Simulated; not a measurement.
# O2LiGa, PBE: a self-consistent calculation at fixed positions

Program: an electronic-structure code (development build), plane waves with its own PAW datasets. The cell is a crystal's, with a point defect. It was generated, and needn't be a real material.

## Input

Lengths are in Å, energies in eV and positions fractional. Keys for the starting density, mixing and convergence are left out.

```yaml
crystal:
  lattice:
    - [2.879085, 0.013904, 0.010977]
    - [-1.427501, 2.490581, -0.001832]
    - [-1.417347, 0.832553, 4.760612]
  atoms:
    - { symbol: O, position: [0.23474, 0.749857, 0.723886] }
    - { symbol: Li, position: [0.756534, 0.265213, 0.268623] }
    - { symbol: Ga, position: [0.447761, 0.437226, 0.504023] }
    - { symbol: O, position: [0.953311, 0.983217, 0.000919] }
kpoints:
  mp_grid: { grid: [7, 7, 4], shift: [0.0, 0.0, 0.5] }
magnetization:
  spin_polarized: false
scf:
  occupations: { method: fermi_dirac }
  lower_state_search: "off"
hamiltonian:
  pseudopotentials: { kind: paw }
  xc: pbe
basis:
  ecutwfc: 420
```

## Result

- Free energy: -5115.7295 eV per cell, -1278.9324 eV per atom (its zero depends on the PAW datasets)
- Energy extrapolated to zero smearing: -5115.6972 eV per cell
- Valence electrons: 28
- k-points at the start of the run: 98
- Spin: not polarised

Electrons near each atom are the smooth valence density's integral over a sphere (radii in Å: O 0.95, Li 1.40, Ga 1.40). The spheres may overlap, only waves up to 11 Å⁻¹ are summed, and the values aren't ionic charges.

| Atom | Electrons |
|---|---|
| O 1 | 5.61 |
| Li 2 | 4.43 |
| Ga 3 | 12.87 |
| O 4 | 5.38 |

Long-wave Fourier components of the smooth valence density, as its integral over the cell times exp(-iG·r), in electrons:

| h k l | d, Å | Re | Im |
|---|---|---|---|
| 0 0 1 | 4.765 | -6.64 | 3.04 |
| 1 0 0 | 2.470 | -3.56 | -3.62 |
| 0 1 0 | 2.459 | -3.87 | -0.56 |
| 1 -1 -1 | 2.445 | -3.82 | 3.17 |
| 0 0 2 | 2.382 | 6.48 | -1.26 |
| 0 1 1 | 2.360 | 5.69 | 2.92 |
| 1 0 -1 | 2.358 | 5.55 | 3.90 |
| 1 -1 0 | 2.350 | 6.09 | -0.30 |
| 1 0 1 | 2.059 | 14.2 | 3.63 |
| 0 1 -1 | 2.044 | 14.0 | 2.66 |
| 1 -1 -2 | 2.035 | 14.3 | 0.11 |
| 0 1 2 | 1.883 | -2.17 | -3.26 |
| 1 -1 1 | 1.880 | -3.14 | -0.16 |
| 1 0 -2 | 1.877 | -2.68 | -0.37 |

This state isn't known to be the ground state.
